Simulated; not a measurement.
# O2Cs2Cu2, r2SCAN: a self-consistent calculation at fixed positions

Program: an electronic-structure code (development build), plane waves with its own PAW datasets. The cell matches entry 1536681 of the Crystallography Open Database, at 1.018 times its volume per atom.

## Input

Lengths are in Å, energies in eV and positions fractional. Keys for the starting density, mixing and convergence are left out.

```yaml
crystal:
  lattice:
    - [-5.11700215, 0.0, 0.0]
    - [0.0, -5.1502033, 2.96747893]
    - [0.0, 5.1502033, 2.96747893]
  atoms:
    - { symbol: O, position: [0.75, 0.1337, 0.8679] }
    - { symbol: O, position: [0.25, 0.8679, 0.1337] }
    - { symbol: Cs, position: [0.75, 0.6725, 0.3275] }
    - { symbol: Cs, position: [0.25, 0.3275, 0.6725] }
    - { symbol: Cu, position: [0.0, 0.0062, 0.0062] }
    - { symbol: Cu, position: [0.5, 0.0062, 0.0062] }
kpoints:
  mp_grid: { grid: [4, 4, 4], shift: [0.0, 0.5, 0.5] }
magnetization:
  spin_polarized: true
scf:
  occupations: { method: fermi_dirac }
hamiltonian:
  pseudopotentials: { kind: paw }
  xc: r2scan
basis:
  ecutwfc: 500
```

## Result

- Free energy: -25772.5543 eV per cell, -4295.4257 eV per atom (its zero depends on the PAW datasets)
- Energy extrapolated to zero smearing: -25772.5542 eV per cell
- Valence electrons: 68
- k-points at the start of the run: 18
- Spin: collinear, with every site's spin moment under 0.01 μB

Electrons near each atom are the smooth valence density's integral over a sphere (radii in Å: O 0.95, Cs 1.40, Cu 1.40). The spheres may overlap, only waves up to 11 Å⁻¹ are summed, and the values aren't ionic charges.

| Atom | Electrons |
|---|---|
| O 1 | 5.63 |
| O 2 | 5.63 |
| Cs 3 | 6.71 |
| Cs 4 | 6.71 |
| Cu 5 | 19.01 |
| Cu 6 | 19.01 |

Long-wave Fourier components of the smooth valence density, as the integral over the cell of the density times exp(-iG·r), in electrons:

| h k l | d, Å | Re | Im |
|---|---|---|---|
| 0 1 -1 | 5.150 | 26.4 | 0.00 |
| 0 0 1 | 5.142 | 36.4 | -1.38 |
| 0 1 0 | 5.142 | 36.4 | -1.38 |
| 1 1 -1 | 3.630 | 17.0 | 0.00 |
| 1 -1 1 | 3.630 | -17.0 | 0.00 |
| 1 0 1 | 3.627 | -0.17 | 0.03 |
| 1 0 -1 | 3.627 | 0.17 | 0.03 |
| 1 1 0 | 3.627 | 0.17 | -0.03 |
| 1 -1 0 | 3.627 | -0.17 | -0.03 |
| 0 1 -2 | 2.972 | 27.5 | 1.10 |
| 0 2 -1 | 2.972 | 27.5 | -1.10 |
| 0 1 1 | 2.967 | 43.5 | -2.35 |
| 0 2 -2 | 2.575 | 17.6 | 0.00 |
| 0 0 2 | 2.571 | 23.7 | -2.08 |

This state isn't known to be the ground state.
